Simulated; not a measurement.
# S6PtK2, PBE: a self-consistent calculation at fixed positions

Program: an electronic-structure code (development build), plane waves with its own PAW datasets. The cell is a known structure type with other elements put in, then strained and with its atoms displaced. It was generated, and needn't be a real material.

## Input

Lengths are in Å, energies in eV and positions fractional. Keys for the starting density, mixing and convergence are left out.

```yaml
crystal:
  lattice:
    - [6.337626, 0.009135, 0.006818]
    - [-3.160901, 5.497755, -0.015884]
    - [0.005492, -0.011604, 5.121684]
  atoms:
    - { symbol: S, position: [0.145792, 0.852127, 0.287301] }
    - { symbol: S, position: [0.126805, 0.273725, 0.246668] }
    - { symbol: S, position: [0.715832, 0.847866, 0.261128] }
    - { symbol: S, position: [0.851215, 0.144696, 0.76668] }
    - { symbol: S, position: [0.287338, 0.129295, 0.772638] }
    - { symbol: S, position: [0.836291, 0.677154, 0.75559] }
    - { symbol: Pt, position: [0.985512, 0.0044, 0.019189] }
    - { symbol: K, position: [0.320832, 0.652004, 0.727077] }
    - { symbol: K, position: [0.652466, 0.334654, 0.242336] }
kpoints:
  mp_grid: { grid: [4, 3, 4], shift: [0.0, 0.0, 0.0] }
magnetization:
  spin_polarized: false
scf:
  occupations: { method: fermi_dirac }
  lower_state_search: "off"
hamiltonian:
  pseudopotentials: { kind: paw }
  xc: pbe
basis:
  ecutwfc: 420
```

## Result

- Free energy: -21003.1822 eV per cell, -2333.6869 eV per atom (its zero depends on the PAW datasets)
- Energy extrapolated to zero smearing: -21003.0388 eV per cell
- Valence electrons: 72
- k-points at the start of the run: 26
- Spin: not polarised

Electrons near each atom are the smooth valence density's integral over a sphere (radii in Å: S 1.32, Pt 1.40, K 1.40). The spheres may overlap, only waves up to 11 Å⁻¹ are summed, and the values aren't ionic charges.

| Atom | Electrons |
|---|---|
| S 1 | 5.37 |
| S 2 | 6.17 |
| S 3 | 5.93 |
| S 4 | 5.76 |
| S 5 | 5.53 |
| S 6 | 5.32 |
| Pt 7 | 19.20 |
| K 8 | 7.88 |
| K 9 | 7.89 |

Long-wave Fourier components of the smooth valence density, as its integral over the cell times exp(-iG·r), in electrons:

| h k l | d, Å | Re | Im |
|---|---|---|---|
| 0 1 0 | 5.502 | 16.0 | -0.71 |
| 1 0 0 | 5.499 | 16.9 | 1.50 |
| 1 -1 0 | 5.485 | 16.9 | 0.83 |
| 0 0 1 | 5.122 | 14.0 | -1.73 |
| 0 1 -1 | 3.757 | 18.6 | -0.32 |
| 1 -1 1 | 3.751 | 7.29 | -1.72 |
| 1 0 -1 | 3.748 | 6.38 | 3.76 |
| 1 0 1 | 3.747 | 18.6 | 1.10 |
| 0 1 1 | 3.740 | 6.98 | -5.20 |
| 1 -1 -1 | 3.736 | 18.9 | 3.60 |
| 1 1 0 | 3.179 | 17.0 | 0.37 |
| 1 -2 0 | 3.171 | 16.5 | 1.94 |
| 2 -1 0 | 3.169 | 16.5 | 4.57 |
| 0 2 0 | 2.751 | 0.65 | -2.11 |

This state isn't known to be the ground state.
